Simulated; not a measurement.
# Ti2Ge2Nd2, r2SCAN +U: a self-consistent calculation at fixed positions

Program: an electronic-structure code (development build), plane waves with its own PAW datasets. The cell is a known structure type with other elements put in, at an estimated volume. It was generated, and needn't be a real material.

## Input

Lengths are in Å, energies in eV and positions fractional. Keys for the starting density, mixing and convergence are left out.

```yaml
crystal:
  lattice:
    - [4.15457781, 0.0, 0.0]
    - [0.0, 4.15457781, 0.0]
    - [0.0, 0.0, 7.85347793]
  atoms:
    - { symbol: Ti, position: [0.75, 0.25, 0.0], spin: 1.0 }
    - { symbol: Ti, position: [0.25, 0.75, 0.0], spin: 1.0 }
    - { symbol: Ge, position: [0.25, 0.25, 0.247] }
    - { symbol: Ge, position: [0.75, 0.75, 0.753] }
    - { symbol: Nd, position: [0.25, 0.25, 0.656], spin: 3.0 }
    - { symbol: Nd, position: [0.75, 0.75, 0.344], spin: 3.0 }
kpoints:
  mp_grid: { grid: [4, 4, 3], shift: [0.0, 0.0, 0.5] }
magnetization:
  spin_polarized: true
scf:
  occupations: { method: gaussian, width: 0.0143 }
hamiltonian:
  pseudopotentials: { kind: paw }
  xc: r2scan
  hubbard:
    projectors: all-electron-ortho-atomic
    sites:
      - { species: Nd, l: f, u_eff: 6.85 }
      - { species: Ti, l: d, u_eff: 4.88 }
basis:
  ecutwfc: 500
```

## Result

- Free energy: -28301.9988 eV per cell, -4716.9998 eV per atom (its zero depends on the PAW datasets)
- Energy extrapolated to zero smearing: -28301.9988 eV per cell
- Valence electrons: 80
- k-points at the start of the run: 26 (the crystal's symmetry wasn't imposed)
- Spin: collinear
- Total spin moment of the cell: about 11.9 μB

Electrons near each atom are the smooth valence density's integral over a sphere (radii in Å: Ti 1.40, Ge 1.40, Nd 1.40). The spheres may overlap, only waves up to 11 Å⁻¹ are summed, and the values aren't ionic charges. The spin moments are the program's own, from other spheres that don't overlap.

| Atom | Electrons | Spin moment, μB |
|---|---|---|
| Ti 1 | 10.73 | 1.74 |
| Ti 2 | 10.73 | 1.74 |
| Ge 3 | 13.22 | -0.16 |
| Ge 4 | 13.22 | -0.16 |
| Nd 5 | 11.51 | 3.30 |
| Nd 6 | 11.51 | 3.30 |

Long-wave Fourier components of the smooth valence density, as its integral over the cell times exp(-iG·r), in electrons:

| h k l | d, Å | Re | Im |
|---|---|---|---|
| 0 0 1 | 7.854 | 8.73 | 0.00 |
| 0 0 2 | 3.927 | -11.7 | 0.00 |
| 0 1 1 | 3.672 | -8.29 | 0.00 |
| 0 1 -1 | 3.672 | 8.30 | 0.00 |
| 1 0 1 | 3.672 | -8.29 | 0.00 |
| 1 0 -1 | 3.672 | 8.29 | 0.00 |
| 1 1 0 | 2.938 | -17.4 | 0.00 |
| 1 -1 0 | 2.938 | 17.4 | 0.00 |
| 0 1 2 | 2.854 | -12.0 | 0.00 |
| 0 1 -2 | 2.854 | 12.0 | 0.00 |
| 1 0 2 | 2.854 | -11.9 | 0.00 |
| 1 0 -2 | 2.854 | 11.9 | 0.00 |
| 1 1 1 | 2.752 | 19.6 | 0.00 |
| 1 1 -1 | 2.752 | 19.6 | 0.00 |

A later search on this cell and these settings reached a lower state, so the state above isn't the ground state. An open f shell has many self-consistent states, and a run often ends in a higher one.
